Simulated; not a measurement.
# Ni2S2Tl, PBE: a self-consistent calculation at fixed positions

Program: an electronic-structure code (development build), plane waves with its own PAW datasets. The cell is a crystal's, with a point defect. It was generated, and needn't be a real material.

## Input

Lengths are in Å, energies in eV and positions fractional. Keys for the starting density, mixing and convergence are left out.

```yaml
crystal:
  lattice:
    - [0.002272, 3.74898, -0.01052]
    - [3.738597, 0.002272, -0.014248]
    - [1.895145, 1.893872, -6.550001]
  atoms:
    - { symbol: Ni, position: [0.757556, 0.287421, 0.488955] }
    - { symbol: Ni, position: [0.261471, 0.760401, 0.524638] }
    - { symbol: S, position: [0.368549, 0.320341, 0.284671] }
    - { symbol: Tl, position: [0.659757, 0.621479, 0.726819] }
    - { symbol: S, position: [0.996643, 0.984862, 0.001318] }
kpoints:
  mp_grid: { grid: [5, 5, 3], shift: [0.0, 0.0, 0.5] }
magnetization:
  spin_polarized: false
scf:
  occupations: { method: fermi_dirac }
  lower_state_search: "off"
hamiltonian:
  pseudopotentials: { kind: paw }
  xc: pbe
basis:
  ecutwfc: 420
```

## Result

- Free energy: -24924.8265 eV per cell, -4984.9653 eV per atom (its zero depends on the PAW datasets)
- Energy extrapolated to zero smearing: -24924.7388 eV per cell
- Valence electrons: 61
- k-points at the start of the run: 38
- Spin: not polarised

Electrons near each atom are the smooth valence density's integral over a sphere (radii in Å: Ni 1.38, S 1.32, Tl 1.40). The spheres may overlap, only waves up to 11 Å⁻¹ are summed, and the values aren't ionic charges.

| Atom | Electrons |
|---|---|
| Ni 1 | 17.91 |
| Ni 2 | 18.02 |
| S 3 | 5.22 |
| Tl 4 | 11.60 |
| S 5 | 4.94 |

Long-wave Fourier components of the smooth valence density, as its integral over the cell times exp(-iG·r), in electrons:

| h k l | d, Å | Re | Im |
|---|---|---|---|
| 0 0 1 | 6.537 | -31.0 | 7.48 |
| 1 0 1 | 3.609 | -1.02 | -2.93 |
| 0 1 1 | 3.602 | -4.72 | -4.18 |
| 1 0 0 | 3.598 | -3.58 | 4.51 |
| 0 1 0 | 3.587 | -6.35 | 3.35 |
| 0 0 2 | 3.269 | 20.6 | -3.41 |
| 1 0 2 | 2.850 | 3.24 | -2.38 |
| 0 1 2 | 2.848 | 13.5 | -2.07 |
| 1 0 -1 | 2.834 | 7.56 | 1.53 |
| 0 1 -1 | 2.827 | 14.7 | 3.07 |
| 1 1 1 | 2.649 | -14.8 | 6.63 |
| 1 -1 0 | 2.646 | -15.6 | -4.46 |
| 1 1 2 | 2.463 | 24.0 | -3.18 |
| 1 -1 -1 | 2.454 | 23.8 | -0.15 |

This state isn't known to be the ground state.
